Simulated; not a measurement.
# I6N6Ca12, PBEsol: a self-consistent calculation at fixed positions

Program: an electronic-structure code (development build), plane waves with its own PAW datasets. The cell is a slab in vacuum. It was generated, and needn't be a real material.

## Input

Lengths are in Å, energies in eV and positions fractional. Keys for the starting density, mixing and convergence are left out.

```yaml
crystal:
  lattice:
    - [3.868598, 0.0, 0.0]
    - [0.781631, 22.283447, 0.0]
    - [0.0, 0.0, 22.459374]
  atoms:
    - { symbol: I, position: [0.581765, 0.747184, 0.024012] }
    - { symbol: I, position: [0.178867, 0.741844, 0.170377] }
    - { symbol: I, position: [0.731846, 0.732324, 0.321833] }
    - { symbol: I, position: [0.1201, 0.245008, 0.079771] }
    - { symbol: I, position: [0.681016, 0.24144, 0.223167] }
    - { symbol: I, position: [0.26908, 0.242368, 0.368381] }
    - { symbol: "N", position: [0.68029, 0.999495, 0.125479] }
    - { symbol: "N", position: [0.230428, 0.992414, 0.270335] }
    - { symbol: "N", position: [0.807319, 0.989511, 0.421888] }
    - { symbol: "N", position: [0.670979, 0.494409, 0.124906] }
    - { symbol: "N", position: [0.237012, 0.49052, 0.274257] }
    - { symbol: "N", position: [0.801202, 0.484714, 0.421875] }
    - { symbol: Ca, position: [0.62926, 0.081592, 0.021149] }
    - { symbol: Ca, position: [0.147932, 0.088269, 0.176311] }
    - { symbol: Ca, position: [0.768554, 0.070455, 0.321433] }
    - { symbol: Ca, position: [0.095035, 0.582267, 0.072548] }
    - { symbol: Ca, position: [0.691413, 0.575132, 0.219058] }
    - { symbol: Ca, position: [0.26992, 0.573603, 0.369774] }
    - { symbol: Ca, position: [0.636465, 0.417151, 0.027065] }
    - { symbol: Ca, position: [0.20656, 0.408304, 0.170196] }
    - { symbol: Ca, position: [0.752642, 0.403862, 0.325181] }
    - { symbol: Ca, position: [0.111108, 0.915171, 0.072997] }
    - { symbol: Ca, position: [0.692681, 0.912731, 0.21893] }
    - { symbol: Ca, position: [0.283117, 0.901853, 0.372285] }
kpoints:
  mp_grid: { grid: [5, 1, 1], shift: [0.0, 0.5, 0.0] }
magnetization:
  spin_polarized: false
scf:
  occupations: { method: fermi_dirac, width: 0.0851 }
  lower_state_search: "off"
hamiltonian:
  pseudopotentials: { kind: paw }
  xc: pbesol
basis:
  ecutwfc: 420
```

## Result

- Free energy: -68379.7912 eV per cell, -2849.1580 eV per atom (its zero depends on the PAW datasets)
- Energy extrapolated to zero smearing: -68379.4865 eV per cell
- Valence electrons: 252
- k-points at the start of the run: 3
- Spin: not polarised

Electrons near each atom are the smooth valence density's integral over a sphere (radii in Å: I 1.40, N 1.02, Ca 1.40). The spheres may overlap, only waves up to 11 Å⁻¹ are summed, and the values aren't ionic charges.

| Atom | Electrons |
|---|---|
| I 1 | 15.00 |
| I 2 | 14.99 |
| I 3 | 15.01 |
| I 4 | 15.01 |
| I 5 | 15.00 |
| I 6 | 14.99 |
| N 7 | 4.35 |
| N 8 | 4.37 |
| N 9 | 4.22 |
| N 10 | 4.38 |
| N 11 | 4.34 |
| N 12 | 4.21 |
| Ca 13 | 8.25 |
| Ca 14 | 8.24 |
| Ca 15 | 8.26 |
| Ca 16 | 8.24 |
| Ca 17 | 8.27 |
| Ca 18 | 8.24 |
| Ca 19 | 8.29 |
| Ca 20 | 8.26 |
| Ca 21 | 8.23 |
| Ca 22 | 8.26 |
| Ca 23 | 8.28 |
| Ca 24 | 8.24 |

Long-wave Fourier components of the smooth valence density, as the integral over the cell of the density times exp(-iG·r), in electrons:

| h k l | d, Å | Re | Im |
|---|---|---|---|
| 0 0 1 | 22.459 | 47.9 | -171 |
| 0 1 0 | 22.283 | -1.04 | -1.00 |
| 0 1 1 | 15.819 | -3.21 | 6.05 |
| 0 1 -1 | 15.819 | 3.71 | 4.10 |
| 0 0 2 | 11.230 | -26.3 | -17.3 |
| 0 2 0 | 11.142 | -13.2 | -3.15 |
| 0 1 2 | 10.028 | 0.60 | 3.52 |
| 0 1 -2 | 10.028 | -0.56 | 3.92 |
| 0 2 1 | 9.981 | -15.8 | 6.04 |
| 0 2 -1 | 9.981 | -10.2 | -10.9 |
| 0 2 2 | 7.909 | 0.65 | 7.95 |
| 0 2 -2 | 7.909 | 2.78 | -2.20 |
| 0 0 3 | 7.487 | 37.5 | -37.5 |
| 0 3 0 | 7.428 | 0.91 | -0.64 |

This state isn't known to be the ground state.
